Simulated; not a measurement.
# AgBr, PBEsol: a self-consistent calculation at fixed positions

Program: an electronic-structure code (development build), plane waves with its own PAW datasets. The cell is a known structure type with other elements put in, at an estimated volume. It was generated, and needn't be a real material.

## Input

Lengths are in Å, energies in eV and positions fractional. Keys for the starting density, mixing and convergence are left out.

```yaml
crystal:
  lattice:
    - [0.0, 3.067839, 3.067839]
    - [3.067839, 0.0, 3.067839]
    - [3.067839, 3.067839, 0.0]
  atoms:
    - { symbol: Ag, position: [0.0, 0.0, 0.0] }
    - { symbol: Br, position: [0.25, 0.25, 0.25] }
kpoints:
  mp_grid: { grid: [5, 5, 5], shift: [0.0, 0.0, 0.0] }
magnetization:
  spin_polarized: false
scf:
  occupations: { method: methfessel_paxton, width: 0.0218 }
  lower_state_search: "off"
hamiltonian:
  pseudopotentials: { kind: paw }
  xc: pbesol
basis:
  ecutwfc: 420
```

## Result

- Free energy: -10259.2348 eV per cell, -5129.6174 eV per atom (its zero depends on the PAW datasets)
- Energy extrapolated to zero smearing: -10259.2348 eV per cell
- Valence electrons: 26
- k-points at the start of the run: 10
- Spin: not polarised

Electrons near each atom are the smooth valence density's integral over a sphere (radii in Å: Ag 1.40, Br 1.40). The spheres may overlap, only waves up to 11 Å⁻¹ are summed, and the values aren't ionic charges.

| Atom | Electrons |
|---|---|
| Ag 1 | 17.99 |
| Br 2 | 6.13 |

Long-wave Fourier components of the smooth valence density, as its integral over the cell times exp(-iG·r), in electrons:

| h k l | d, Å | Re | Im |
|---|---|---|---|
| 0 1 0 | 3.542 | 14.0 | -3.68 |
| 1 0 0 | 3.542 | 14.0 | -3.68 |
| 1 1 1 | 3.542 | 14.0 | 3.68 |
| 0 0 1 | 3.542 | 14.0 | -3.68 |
| 0 1 1 | 3.068 | 9.91 | 0.00 |
| 1 0 1 | 3.068 | 9.91 | 0.00 |
| 1 1 0 | 3.068 | 9.91 | 0.00 |
| 1 1 2 | 2.169 | 10.5 | 0.00 |
| 1 -1 0 | 2.169 | 10.5 | 0.00 |
| 0 1 -1 | 2.169 | 10.5 | 0.00 |
| 1 0 -1 | 2.169 | 10.5 | 0.00 |
| 1 2 1 | 2.169 | 10.5 | 0.00 |
| 2 1 1 | 2.169 | 10.5 | 0.00 |
| 0 2 1 | 1.850 | 7.51 | 0.44 |

This state isn't known to be the ground state.
